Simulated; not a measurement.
# S8Pd2As2Na2, a composed functional: a self-consistent calculation at fixed positions

Program: an electronic-structure code (development build), plane waves with its own PAW datasets. The cell is a known structure type with other elements put in, at an estimated volume. It was generated, and needn't be a real material.

## Input

Lengths are in Å, energies in eV and positions fractional. Keys for the starting density, mixing and convergence are left out.

```yaml
crystal:
  lattice:
    - [0.0, 7.343309, 0.0]
    - [7.343309, 0.0, 0.0]
    - [3.671655, 3.671655, -6.145452]
  atoms:
    - { symbol: S, position: [0.29176, 0.491, 0.71724] }
    - { symbol: S, position: [0.491, 0.991, 0.71724] }
    - { symbol: S, position: [0.991, 0.79176, 0.71724] }
    - { symbol: S, position: [0.79176, 0.29176, 0.71724] }
    - { symbol: S, position: [0.20824, 0.70824, 0.28276] }
    - { symbol: S, position: [0.009, 0.20824, 0.28276] }
    - { symbol: S, position: [0.509, 0.009, 0.28276] }
    - { symbol: S, position: [0.70824, 0.509, 0.28276] }
    - { symbol: Pd, position: [0.0, 0.5, 0.0] }
    - { symbol: Pd, position: [0.5, 0.0, 0.0] }
    - { symbol: As, position: [0.25, 0.75, 0.5] }
    - { symbol: As, position: [0.75, 0.25, 0.5] }
    - { symbol: Na, position: [0.25, 0.25, 0.5] }
    - { symbol: Na, position: [0.75, 0.75, 0.5] }
kpoints:
  mp_grid: { grid: [3, 3, 3], shift: [0.0, 0.0, 0.5] }
magnetization:
  spin_polarized: false
scf:
  occupations: { method: fermi_dirac }
  lower_state_search: "off"
hamiltonian:
  pseudopotentials: { kind: paw }
  xc: { exchange: { rpw86: 0.72, pbe: 0.28 }, correlation: pbesol }
basis:
  ecutwfc: 420
```

## Result

- Free energy: -34112.7137 eV per cell, -2436.6224 eV per atom (its zero depends on the PAW datasets)
- Energy extrapolated to zero smearing: -34112.7134 eV per cell
- Valence electrons: 132
- k-points at the start of the run: 6
- Spin: not polarised

Electrons near each atom are the smooth valence density's integral over a sphere (radii in Å: S 1.32, Pd 1.40, As 1.40, Na 1.40). The spheres may overlap, only waves up to 11 Å⁻¹ are summed, and the values aren't ionic charges.

| Atom | Electrons |
|---|---|
| S 1 | 5.57 |
| S 2 | 5.57 |
| S 3 | 5.57 |
| S 4 | 5.57 |
| S 5 | 5.57 |
| S 6 | 5.57 |
| S 7 | 5.57 |
| S 8 | 5.57 |
| Pd 9 | 17.51 |
| Pd 10 | 17.51 |
| As 11 | 15.28 |
| As 12 | 15.28 |
| Na 13 | 8.19 |
| Na 14 | 8.19 |

Long-wave Fourier components of the smooth valence density, as its integral over the cell times exp(-iG·r), in electrons:

| h k l | d, Å | Re | Im |
|---|---|---|---|
| 0 0 1 | 6.146 | -18.7 | 0.00 |
| 1 1 1 | 5.192 | -52.9 | 0.00 |
| 1 -1 0 | 5.192 | -52.9 | 0.00 |
| 1 1 2 | 3.966 | -17.1 | 0.00 |
| 1 -1 1 | 3.966 | -17.1 | 0.00 |
| 1 -1 -1 | 3.966 | -17.1 | 0.00 |
| 1 1 0 | 3.966 | -17.1 | 0.00 |
| 0 2 1 | 3.672 | 54.5 | 0.00 |
| 2 0 1 | 3.672 | 54.5 | 0.00 |
| 1 2 2 | 3.173 | 11.0 | 0.00 |
| 2 1 2 | 3.173 | -11.0 | 0.00 |
| 1 2 1 | 3.173 | 11.0 | 0.00 |
| 1 -2 0 | 3.173 | -11.0 | 0.00 |
| 1 -2 -1 | 3.173 | -11.0 | 0.00 |

This state isn't known to be the ground state.
